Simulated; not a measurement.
# FeNi, PBE with spin-orbit coupling: a self-consistent calculation at fixed positions

Program: an electronic-structure code (development build), plane waves with its own PAW datasets. The cell is a known structure type with other elements put in, at an estimated volume. It was generated, and needn't be a real material.

## Input

Lengths are in Å, energies in eV and positions fractional. Keys for the starting density, mixing and convergence are left out.

```yaml
crystal:
  lattice:
    - [2.49333071, 0.0, 0.0]
    - [0.0, 2.49333071, 0.0]
    - [0.0, 0.0, 3.52610211]
  atoms:
    - { symbol: Fe, position: [0.0, 0.0, 0.0], spin: 2.43, spin_axis: [0.45633, -0.69973, -0.54967] }
    - { symbol: Ni, position: [0.5, 0.5, 0.5], spin: 1.21, spin_axis: [-0.9873, -0.04823, 0.15139] }
kpoints:
  mp_grid: { grid: [7, 7, 5], shift: [0.5, 0.5, 0.0] }
magnetization:
  noncollinear: true
  spin_orbit: true
scf:
  occupations: { method: fermi_dirac, width: 0.0295 }
hamiltonian:
  pseudopotentials: { kind: paw_fr }
  xc: pbe
basis:
  ecutwfc: 420
```

## Result

The moments were held by a constraint that the input above leaves out: spin_locking {"lock_directions": true}.

- Free energy: -10320.6294 eV per cell, -5160.3147 eV per atom (its zero depends on the PAW datasets)
- Energy extrapolated to zero smearing: -10320.6240 eV per cell
- Valence electrons: 34
- k-points at the start of the run: 123
- Spin: spinor wavefunctions
- Total spin moment of the cell: about (1.2, -1.8, -1.4) μB

Electrons near each atom are the smooth valence density's integral over a sphere (radii in Å: Fe 1.40, Ni 1.38). The spheres may overlap, only waves up to 11 Å⁻¹ are summed, and the values aren't ionic charges. The spin moments are the program's own, under a smooth weight round each atom that overlaps its neighbours', so an atom can show some of a neighbour's spin and they needn't add up to the total.

| Atom | Electrons | Spin moment (x, y, z), μB |
|---|---|---|
| Fe 1 | 16.02 | 1.15, -1.77, -1.39 |
| Ni 2 | 18.13 | 0.03, -0.05, -0.04 |

Long-wave Fourier components of the smooth valence density, as its integral over the cell times exp(-iG·r), in electrons:

| h k l | d, Å | Re | Im |
|---|---|---|---|
| 0 0 1 | 3.526 | -2.18 | 0.00 |
| 0 1 0 | 2.493 | -2.19 | 0.00 |
| 1 0 0 | 2.493 | -2.19 | 0.00 |
| 0 1 1 | 2.036 | 19.1 | 0.00 |
| 0 1 -1 | 2.036 | 19.1 | 0.00 |
| 1 0 1 | 2.036 | 19.1 | 0.00 |
| 1 0 -1 | 2.036 | 19.1 | 0.00 |
| 0 0 2 | 1.763 | 16.7 | 0.00 |
| 1 1 0 | 1.763 | 16.6 | 0.00 |
| 1 -1 0 | 1.763 | 16.6 | 0.00 |
| 1 1 1 | 1.577 | -1.92 | 0.00 |
| 1 1 -1 | 1.577 | -1.92 | 0.00 |
| 1 -1 1 | 1.577 | -1.92 | 0.00 |
| 1 -1 -1 | 1.577 | -1.92 | 0.00 |
